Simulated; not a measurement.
# CoCa3O, r2SCAN: a self-consistent calculation at fixed positions

Program: an electronic-structure code (development build), plane waves with its own PAW datasets. The cell is a known structure type with other elements put in, at an estimated volume. It was generated, and needn't be a real material.

## Input

Lengths are in Å, energies in eV and positions fractional. Keys for the starting density, mixing and convergence are left out.

```yaml
crystal:
  lattice:
    - [4.66748315, 0.0, 0.0]
    - [0.0, 4.66748315, 0.0]
    - [0.0, 0.0, 4.66748315]
  atoms:
    - { symbol: Co, position: [0.5, 0.5, 0.5] }
    - { symbol: Ca, position: [0.5, 0.0, 0.0] }
    - { symbol: Ca, position: [0.0, 0.5, 0.0] }
    - { symbol: Ca, position: [0.0, 0.0, 0.5] }
    - { symbol: O, position: [0.0, 0.0, 0.0] }
kpoints:
  mp_grid: { grid: [4, 4, 4], shift: [0.5, 0.5, 0.5] }
magnetization:
  spin_polarized: false
scf:
  occupations: { method: fermi_dirac }
  lower_state_search: "off"
hamiltonian:
  pseudopotentials: { kind: paw }
  xc: r2scan
basis:
  ecutwfc: 500
```

## Result

- Free energy: -11166.8525 eV per cell, -2233.3705 eV per atom (its zero depends on the PAW datasets)
- Energy extrapolated to zero smearing: -11166.7757 eV per cell
- Valence electrons: 53
- k-points at the start of the run: 4
- Spin: not polarised

Electrons near each atom are the smooth valence density's integral over a sphere (radii in Å: Co 1.39, Ca 1.40, O 0.95). The spheres may overlap, only waves up to 11 Å⁻¹ are summed, and the values aren't ionic charges.

| Atom | Electrons |
|---|---|
| Co 1 | 16.24 |
| Ca 2 | 8.54 |
| Ca 3 | 8.54 |
| Ca 4 | 8.54 |
| O 5 | 5.75 |

Long-wave Fourier components of the smooth valence density, as its integral over the cell times exp(-iG·r), in electrons:

| h k l | d, Å | Re | Im |
|---|---|---|---|
| 0 0 1 | 4.668 | -2.11 | 0.00 |
| 0 1 0 | 4.668 | -2.11 | 0.00 |
| 1 0 0 | 4.668 | -2.11 | 0.00 |
| 0 1 1 | 3.300 | 12.0 | 0.00 |
| 0 1 -1 | 3.300 | 12.0 | 0.00 |
| 1 0 1 | 3.300 | 12.0 | 0.00 |
| 1 0 -1 | 3.300 | 12.0 | 0.00 |
| 1 1 0 | 3.300 | 12.0 | 0.00 |
| 1 -1 0 | 3.300 | 12.0 | 0.00 |
| 1 1 1 | 2.695 | -22.8 | 0.00 |
| 1 1 -1 | 2.695 | -22.8 | 0.00 |
| 1 -1 1 | 2.695 | -22.8 | 0.00 |
| 1 -1 -1 | 2.695 | -22.8 | 0.00 |
| 0 0 2 | 2.334 | 27.9 | 0.00 |

This state isn't known to be the ground state.
